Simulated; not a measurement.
# Lu2Ga6CdN2Cl2, PBEsol: a self-consistent calculation at fixed positions

Program: an electronic-structure code (development build), plane waves with its own PAW datasets. The cell is a stack of two films. It was generated, and needn't be a real material.

## Input

Lengths are in Å, energies in eV and positions fractional. Keys for the starting density, mixing and convergence are left out.

```yaml
crystal:
  lattice:
    - [4.049396, -0.015872, -0.001321]
    - [0.022881, -5.854915, 0.019637]
    - [-0.004069, -0.041945, 12.474599]
  atoms:
    - { symbol: Lu, position: [0.639567, 0.620913, 0.182744] }
    - { symbol: Lu, position: [0.631693, 0.126946, 0.428055] }
    - { symbol: Ga, position: [0.126526, 0.86491, 0.061633] }
    - { symbol: Ga, position: [0.138258, 0.362164, 0.304423] }
    - { symbol: Ga, position: [0.138927, 0.372089, 0.0673] }
    - { symbol: Ga, position: [0.126762, 0.863506, 0.299225] }
    - { symbol: Ga, position: [0.624563, 0.125669, 0.180049] }
    - { symbol: Ga, position: [0.643614, 0.632706, 0.425521] }
    - { symbol: Cd, position: [0.235299, 0.817584, 0.735956] }
    - { symbol: "N", position: [0.242498, 0.547515, 0.84745] }
    - { symbol: "N", position: [0.242631, 0.062082, 0.628542] }
    - { symbol: Cl, position: [0.729221, 0.033967, 0.839819] }
    - { symbol: Cl, position: [0.752469, 0.583084, 0.63203] }
kpoints:
  mp_grid: { grid: [5, 3, 2], shift: [0.0, 0.0, 0.5] }
magnetization:
  spin_polarized: false
scf:
  occupations: { method: fermi_dirac, width: 0.1387 }
  lower_state_search: "off"
hamiltonian:
  pseudopotentials: { kind: paw }
  xc: pbesol
basis:
  ecutwfc: 420
```

## Result

- Free energy: -62738.2985 eV per cell, -4826.0230 eV per atom (its zero depends on the PAW datasets)
- Energy extrapolated to zero smearing: -62737.9002 eV per cell
- Valence electrons: 172
- k-points at the start of the run: 15
- Spin: not polarised

Electrons near each atom are the smooth valence density's integral over a sphere (radii in Å: Lu 1.40, Ga 1.40, Cd 1.40, N 1.02, Cl 1.28). The spheres may overlap, only waves up to 11 Å⁻¹ are summed, and the values aren't ionic charges.

| Atom | Electrons |
|---|---|
| Lu 1 | 22.99 |
| Lu 2 | 22.77 |
| Ga 3 | 11.73 |
| Ga 4 | 12.04 |
| Ga 5 | 11.76 |
| Ga 6 | 12.02 |
| Ga 7 | 11.95 |
| Ga 8 | 11.83 |
| Cd 9 | 19.00 |
| N 10 | 4.24 |
| N 11 | 4.39 |
| Cl 12 | 6.07 |
| Cl 13 | 6.08 |

Long-wave Fourier components of the smooth valence density, as its integral over the cell times exp(-iG·r), in electrons:

| h k l | d, Å | Re | Im |
|---|---|---|---|
| 0 0 1 | 12.474 | -5.84 | -46.1 |
| 0 0 2 | 6.237 | -26.9 | -5.41 |
| 0 1 0 | 5.855 | 7.26 | 17.3 |
| 0 1 1 | 5.314 | -22.7 | 19.7 |
| 0 1 -1 | 5.286 | 3.66 | -4.01 |
| 0 1 2 | 4.283 | 15.6 | -11.9 |
| 0 1 -2 | 4.255 | -11.1 | -33.7 |
| 0 0 3 | 4.158 | -8.21 | -36.9 |
| 1 0 0 | 4.049 | -10.7 | 0.45 |
| 1 0 -1 | 3.852 | -6.93 | -27.7 |
| 1 0 1 | 3.851 | 40.5 | -9.07 |
| 0 1 3 | 3.401 | 9.14 | -13.3 |
| 1 0 -2 | 3.397 | 3.42 | 16.9 |
| 1 0 2 | 3.395 | -6.71 | 11.2 |

This state isn't known to be the ground state.
